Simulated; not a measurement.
# Os4Te8, r2SCAN: a self-consistent calculation at fixed positions

Program: an electronic-structure code (development build), plane waves with its own PAW datasets. The cell matches entry 5910143 of the Crystallography Open Database, at 0.987 times its volume per atom.

## Input

Lengths are in Å, energies in eV and positions fractional. Keys for the starting density, mixing and convergence are left out.

```yaml
crystal:
  lattice:
    - [6.33269618, 0.0, 0.0]
    - [0.0, 6.33269618, 0.0]
    - [0.0, 0.0, 6.33269618]
  atoms:
    - { symbol: Os, position: [0.0, 0.0, 0.0] }
    - { symbol: Os, position: [0.5, 0.0, 0.5] }
    - { symbol: Os, position: [0.5, 0.5, 0.0] }
    - { symbol: Os, position: [0.0, 0.5, 0.5] }
    - { symbol: Te, position: [0.384, 0.384, 0.384] }
    - { symbol: Te, position: [0.116, 0.616, 0.884] }
    - { symbol: Te, position: [0.884, 0.116, 0.616] }
    - { symbol: Te, position: [0.616, 0.884, 0.116] }
    - { symbol: Te, position: [0.616, 0.616, 0.616] }
    - { symbol: Te, position: [0.884, 0.384, 0.116] }
    - { symbol: Te, position: [0.116, 0.884, 0.384] }
    - { symbol: Te, position: [0.384, 0.116, 0.884] }
kpoints:
  mp_grid: { grid: [3, 3, 3], shift: [0.0, 0.0, 0.0] }
magnetization:
  spin_polarized: false
scf:
  occupations: { method: fermi_dirac }
  lower_state_search: "off"
hamiltonian:
  pseudopotentials: { kind: paw }
  xc: r2scan
basis:
  ecutwfc: 500
```

## Result

- Free energy: -101549.0169 eV per cell, -8462.4181 eV per atom (its zero depends on the PAW datasets)
- Energy extrapolated to zero smearing: -101549.0158 eV per cell
- Valence electrons: 192
- k-points at the start of the run: 4
- Spin: not polarised

Electrons near each atom are the smooth valence density's integral over a sphere (radii in Å: Os 1.40, Te 1.40). The spheres may overlap, only waves up to 11 Å⁻¹ are summed, and the values aren't ionic charges.

| Atom | Electrons |
|---|---|
| Os 1 | 15.09 |
| Os 2 | 15.09 |
| Os 3 | 15.09 |
| Os 4 | 15.09 |
| Te 5 | 14.39 |
| Te 6 | 14.39 |
| Te 7 | 14.39 |
| Te 8 | 14.39 |
| Te 9 | 14.39 |
| Te 10 | 14.39 |
| Te 11 | 14.39 |
| Te 12 | 14.39 |

Long-wave Fourier components of the smooth valence density, as its integral over the cell times exp(-iG·r), in electrons:

| h k l | d, Å | Re | Im |
|---|---|---|---|
| 1 1 1 | 3.656 | 7.57 | 0.00 |
| 1 1 -1 | 3.656 | 7.57 | 0.00 |
| 1 -1 1 | 3.656 | 7.57 | 0.00 |
| 1 -1 -1 | 3.656 | 7.57 | 0.00 |
| 0 0 2 | 3.166 | 47.6 | 0.00 |
| 0 2 0 | 3.166 | 47.6 | 0.00 |
| 2 0 0 | 3.166 | 47.6 | 0.00 |
| 0 2 1 | 2.832 | 46.9 | 0.00 |
| 0 2 -1 | 2.832 | -46.9 | 0.00 |
| 1 0 2 | 2.832 | 46.9 | 0.00 |
| 1 0 -2 | 2.832 | -46.9 | 0.00 |
| 2 1 0 | 2.832 | 46.9 | 0.00 |
| 2 -1 0 | 2.832 | -46.9 | 0.00 |
| 1 1 2 | 2.585 | -32.2 | 0.00 |

This state isn't known to be the ground state.
